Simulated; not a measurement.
# Mg4Sn4Sr4, a composed functional: a self-consistent calculation at fixed positions

Program: an electronic-structure code (development build), plane waves with its own PAW datasets. The cell is a known structure type with other elements put in, at an estimated volume, with no exact symmetry. It was generated, and needn't be a real material.

## Input

Lengths are in Å, energies in eV and positions fractional. Keys for the starting density, mixing and convergence are left out.

```yaml
crystal:
  lattice:
    - [8.08541246, 0.02014374, 0.01759737]
    - [0.0121158, 4.7179802, 0.04872013]
    - [0.01882344, 0.08664674, 8.67015419]
  atoms:
    - { symbol: Mg, position: [0.660761, 0.296924, 0.079379] }
    - { symbol: Mg, position: [0.839778, 0.660184, 0.533535] }
    - { symbol: Mg, position: [0.097878, 0.281671, 0.416842] }
    - { symbol: Mg, position: [0.358322, 0.722024, 0.954475] }
    - { symbol: Sn, position: [0.28724, 0.20837, 0.099632] }
    - { symbol: Sn, position: [0.22444, 0.805927, 0.584027] }
    - { symbol: Sn, position: [0.744304, 0.254423, 0.420789] }
    - { symbol: Sn, position: [0.675037, 0.781347, 0.941143] }
    - { symbol: Sr, position: [0.491389, 0.196551, 0.711025] }
    - { symbol: Sr, position: [0.954395, 0.698929, 0.198087] }
    - { symbol: Sr, position: [0.981803, 0.235959, 0.845858] }
    - { symbol: Sr, position: [0.509895, 0.696664, 0.298548] }
kpoints:
  mp_grid: { grid: [3, 4, 2], shift: [0.5, 0.5, 0.5] }
magnetization:
  spin_polarized: false
scf:
  occupations: { method: fermi_dirac }
  lower_state_search: "off"
hamiltonian:
  pseudopotentials: { kind: paw }
  xc:
    exchange: { pbe: { weight: 1.0, kappa: 0.613, mu: 0.158 } }
    correlation: lda
basis:
  ecutwfc: 420
```

## Result

- Free energy: -46001.1600 eV per cell, -3833.4300 eV per atom (its zero depends on the PAW datasets)
- Energy extrapolated to zero smearing: -46001.1292 eV per cell
- Valence electrons: 136
- k-points at the start of the run: 12
- Spin: not polarised

Electrons near each atom are the smooth valence density's integral over a sphere (radii in Å: Mg 1.40, Sn 1.40, Sr 1.40). The spheres may overlap, only waves up to 11 Å⁻¹ are summed, and the values aren't ionic charges.

| Atom | Electrons |
|---|---|
| Mg 1 | 9.16 |
| Mg 2 | 9.18 |
| Mg 3 | 8.97 |
| Mg 4 | 9.13 |
| Sn 5 | 12.46 |
| Sn 6 | 12.36 |
| Sn 7 | 12.63 |
| Sn 8 | 12.62 |
| Sr 9 | 8.10 |
| Sr 10 | 8.14 |
| Sr 11 | 8.04 |
| Sr 12 | 8.15 |

Long-wave Fourier components of the smooth valence density, as the integral over the cell of the density times exp(-iG·r), in electrons:

| h k l | d, Å | Re | Im |
|---|---|---|---|
| 0 0 1 | 8.669 | 2.96 | -8.14 |
| 1 0 0 | 8.085 | -5.89 | 5.68 |
| 1 0 1 | 5.925 | -13.4 | -3.43 |
| 1 0 -1 | 5.900 | -22.8 | 0.42 |
| 0 1 0 | 4.717 | -3.12 | -1.69 |
| 0 0 2 | 4.334 | 26.5 | 0.83 |
| 0 1 1 | 4.179 | -5.22 | 9.33 |
| 0 1 -1 | 4.109 | 11.8 | -6.92 |
| 1 1 0 | 4.083 | -1.94 | -13.6 |
| 1 -1 0 | 4.066 | -5.61 | -4.38 |
| 2 0 0 | 4.043 | -17.6 | -2.71 |
| 1 0 2 | 3.827 | -15.9 | 8.33 |
| 1 0 -2 | 3.813 | 17.1 | 1.20 |
| 1 1 1 | 3.723 | -8.51 | 2.82 |

This state isn't known to be the ground state.
